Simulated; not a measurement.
# Au2Sc2P4, PBE: a self-consistent calculation at fixed positions

Program: an electronic-structure code (development build), plane waves with its own PAW datasets. The cell is a known structure type with other elements put in, at an estimated volume. It was generated, and needn't be a real material.

## Input

Lengths are in Å, energies in eV and positions fractional. Keys for the starting density, mixing and convergence are left out.

```yaml
crystal:
  lattice:
    - [1.824635, 3.160357, 0.0]
    - [-1.824635, 3.160357, 0.0]
    - [0.0, 0.0, 12.932673]
  atoms:
    - { symbol: Au, position: [0.3333, 0.3334, 0.25] }
    - { symbol: Au, position: [0.6666, 0.6667, 0.75] }
    - { symbol: Sc, position: [0.0, 0.0, 0.0] }
    - { symbol: Sc, position: [0.0, 0.0, 0.5] }
    - { symbol: P, position: [0.3333, 0.3334, 0.08953] }
    - { symbol: P, position: [0.6666, 0.6667, 0.58953] }
    - { symbol: P, position: [0.3333, 0.3334, 0.41047] }
    - { symbol: P, position: [0.6667, 0.6667, 0.91047] }
kpoints:
  mp_grid: { grid: [6, 6, 2], shift: [0.0, 0.0, 0.0] }
magnetization:
  spin_polarized: false
scf:
  occupations: { method: fermi_dirac, width: 0.0292 }
  lower_state_search: "off"
hamiltonian:
  pseudopotentials: { kind: paw }
  xc: pbe
basis:
  ecutwfc: 420
```

## Result

- Free energy: -33590.6162 eV per cell, -4198.8270 eV per atom (its zero depends on the PAW datasets)
- Energy extrapolated to zero smearing: -33590.6037 eV per cell
- Valence electrons: 80
- k-points at the start of the run: 40
- Spin: not polarised

Electrons near each atom are the smooth valence density's integral over a sphere (radii in Å: Au 1.40, Sc 1.40, P 1.39). The spheres may overlap, only waves up to 11 Å⁻¹ are summed, and the values aren't ionic charges.

| Atom | Electrons |
|---|---|
| Au 1 | 18.32 |
| Au 2 | 18.32 |
| Sc 3 | 10.31 |
| Sc 4 | 10.31 |
| P 5 | 5.27 |
| P 6 | 5.27 |
| P 7 | 5.27 |
| P 8 | 5.27 |

Long-wave Fourier components of the smooth valence density, as its integral over the cell times exp(-iG·r), in electrons:

| h k l | d, Å | Re | Im |
|---|---|---|---|
| 0 0 2 | 6.466 | -7.91 | 0.00 |
| 0 0 4 | 3.233 | 33.4 | 0.00 |
| 0 1 0 | 3.160 | -2.93 | 0.01 |
| 1 0 0 | 3.160 | -2.93 | 0.00 |
| 1 1 0 | 3.160 | -2.92 | 0.00 |
| 0 1 1 | 3.070 | -24.1 | 0.01 |
| 0 1 -1 | 3.070 | 24.1 | -0.01 |
| 1 0 1 | 3.070 | -24.1 | -0.01 |
| 1 0 -1 | 3.070 | 24.1 | 0.01 |
| 1 1 1 | 3.070 | 24.1 | 0.00 |
| 1 1 -1 | 3.070 | -24.1 | 0.00 |
| 0 1 2 | 2.839 | 21.8 | 0.00 |
| 0 1 -2 | 2.839 | 21.8 | 0.00 |
| 1 0 2 | 2.839 | 21.8 | 0.00 |

This state isn't known to be the ground state.
